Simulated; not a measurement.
# Pb4I4F4, PBE: a self-consistent calculation at fixed positions

Program: an electronic-structure code (development build), plane waves with its own PAW datasets. The cell is a slab in vacuum. It was generated, and needn't be a real material.

## Input

Lengths are in Å, energies in eV and positions fractional. Keys for the starting density, mixing and convergence are left out.

```yaml
crystal:
  lattice:
    - [4.261773, 0.0, 0.0]
    - [-0.090686, 8.659062, 0.0]
    - [0.0, 0.0, 25.22748255]
  atoms:
    - { symbol: Pb, position: [0.167054, 0.150812, 0.46130926] }
    - { symbol: Pb, position: [0.125842, 0.105402, 0.61466738] }
    - { symbol: Pb, position: [0.704359, 0.827574, 0.36831894] }
    - { symbol: Pb, position: [0.680285, 0.793743, 0.51898952] }
    - { symbol: I, position: [0.202307, 0.607506, 0.45703834] }
    - { symbol: I, position: [0.138982, 0.620771, 0.61464953] }
    - { symbol: I, position: [0.762501, 0.352082, 0.37409682] }
    - { symbol: I, position: [0.6281, 0.300679, 0.53621318] }
    - { symbol: F, position: [0.295375, 0.963391, 0.37539666] }
    - { symbol: F, position: [0.222238, 0.949077, 0.51343161] }
    - { symbol: F, position: [0.697562, 0.938598, 0.44908644] }
    - { symbol: F, position: [0.729272, 0.934877, 0.63168106] }
kpoints:
  mp_grid: { grid: [4, 2, 1], shift: [0.0, 0.0, 0.0] }
magnetization:
  spin_polarized: false
scf:
  occupations: { method: fermi_dirac }
hamiltonian:
  pseudopotentials: { kind: paw }
  xc: pbe
basis:
  ecutwfc: 420
efield:
  axis: 3
  dipole_correction: true
  amplitude: -0.232
```

## Result

- Free energy: -80913.5069 eV per cell, -6742.7922 eV per atom (its zero depends on the PAW datasets)
- Energy extrapolated to zero smearing: -80913.4873 eV per cell
- Valence electrons: 152
- k-points at the start of the run: 6
- Spin: not polarised

Electrons near each atom are the smooth valence density's integral over a sphere (radii in Å: Pb 1.40, I 1.40, F 0.96). The spheres may overlap, only waves up to 11 Å⁻¹ are summed, and the values aren't ionic charges.

| Atom | Electrons |
|---|---|
| Pb 1 | 11.86 |
| Pb 2 | 11.73 |
| Pb 3 | 11.83 |
| Pb 4 | 11.91 |
| I 5 | 15.11 |
| I 6 | 15.06 |
| I 7 | 15.08 |
| I 8 | 15.09 |
| F 9 | 6.68 |
| F 10 | 6.71 |
| F 11 | 6.73 |
| F 12 | 6.61 |

Long-wave Fourier components of the smooth valence density, as the integral over the cell of the density times exp(-iG·r), in electrons:

| h k l | d, Å | Re | Im |
|---|---|---|---|
| 0 0 1 | 25.227 | -127 | -5.59 |
| 0 0 2 | 12.614 | 68.0 | 7.44 |
| 0 1 0 | 8.659 | 13.8 | 7.43 |
| 0 0 3 | 8.409 | -7.40 | -5.16 |
| 0 1 1 | 8.190 | -12.8 | -4.97 |
| 0 1 -1 | 8.190 | -9.67 | -6.21 |
| 0 1 2 | 7.139 | 6.43 | 1.07 |
| 0 1 -2 | 7.139 | 4.01 | 1.81 |
| 0 0 4 | 6.307 | -24.3 | 1.94 |
| 0 1 3 | 6.033 | 1.85 | 1.12 |
| 0 1 -3 | 6.033 | -1.63 | 2.83 |
| 0 1 4 | 5.098 | -7.52 | 0.06 |
| 0 1 -4 | 5.098 | 5.12 | -4.43 |
| 0 0 5 | 5.045 | 18.6 | -1.51 |

This state isn't known to be the ground state.
